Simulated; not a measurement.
# Eu2O2, PBEsol +U: a self-consistent calculation at fixed positions

Program: an electronic-structure code (development build), plane waves with its own PAW datasets. The cell matches entry 9008633 of the Crystallography Open Database, at 1.034 times its volume per atom.

## Input

Lengths are in Å, energies in eV and positions fractional. Keys for the starting density, mixing and convergence are left out.

```yaml
crystal:
  lattice:
    - [2.600725, 5.20145, 2.600725]
    - [2.600725, 0.0, 2.600725]
    - [-2.600725, 0.0, 2.600725]
  atoms:
    - { symbol: Eu, position: [0.0, 0.0, 0.0], spin: -4.9 }
    - { symbol: Eu, position: [0.5, 0.0, 0.5], spin: 4.9 }
    - { symbol: O, position: [0.0, 0.5, 0.5] }
    - { symbol: O, position: [0.5, 0.5, 0.0] }
  symmetry: { detect: false, time_reversal: true }
kpoints:
  mp_grid: { grid: [4, 6, 5], shift: [0.5, 0.0, 0.5] }
magnetization:
  spin_polarized: true
scf:
  occupations: { method: fermi_dirac, width: 0.1074 }
hamiltonian:
  pseudopotentials: { kind: paw }
  xc: pbesol
  hubbard:
    projectors: all-electron-ortho-atomic
    sites: [{ species: Eu, l: f, u_eff: 5.3 }]
    double_counting: amf
basis:
  ecutwfc: 420
```

## Result

- Free energy: -18463.5575 eV per cell, -4615.8894 eV per atom (its zero depends on the PAW datasets)
- Energy extrapolated to zero smearing: -18463.5364 eV per cell
- Valence electrons: 46
- k-points at the start of the run: 60
- Spin: collinear
- Total spin moment of the cell: about 0.0 μB

Electrons near each atom are the smooth valence density's integral over a sphere (radii in Å: Eu 1.40, O 0.95). The spheres may overlap, only waves up to 11 Å⁻¹ are summed, and the values aren't ionic charges. The spin moments are the program's own, from other spheres that don't overlap.

| Atom | Electrons | Spin moment, μB |
|---|---|---|
| Eu 1 | 14.88 | -0.90 |
| Eu 2 | 14.88 | 0.90 |
| O 3 | 5.57 | 0.01 |
| O 4 | 5.57 | -0.01 |

Long-wave Fourier components of the smooth valence density, as its integral over the cell times exp(-iG·r), in electrons:

| h k l | d, Å | Re | Im |
|---|---|---|---|
| 2 1 0 | 3.003 | 10.5 | 0.00 |
| 0 1 0 | 3.003 | 10.5 | 0.00 |
| 1 0 1 | 3.003 | 10.5 | 0.00 |
| 1 0 -1 | 3.003 | 10.5 | 0.00 |
| 1 1 1 | 2.601 | 25.3 | 0.00 |
| 1 1 -1 | 2.601 | 25.3 | 0.00 |
| 2 0 0 | 2.601 | 25.3 | 0.00 |
| 0 0 2 | 1.839 | 15.5 | 0.00 |
| 1 -1 1 | 1.839 | 15.5 | 0.00 |
| 1 -1 -1 | 1.839 | 15.5 | 0.00 |
| 2 2 0 | 1.839 | 15.5 | 0.00 |
| 3 1 1 | 1.839 | 15.5 | 0.00 |
| 3 1 -1 | 1.839 | 15.5 | 0.00 |
| 0 1 2 | 1.568 | 3.60 | 0.00 |

This state isn't known to be the ground state.
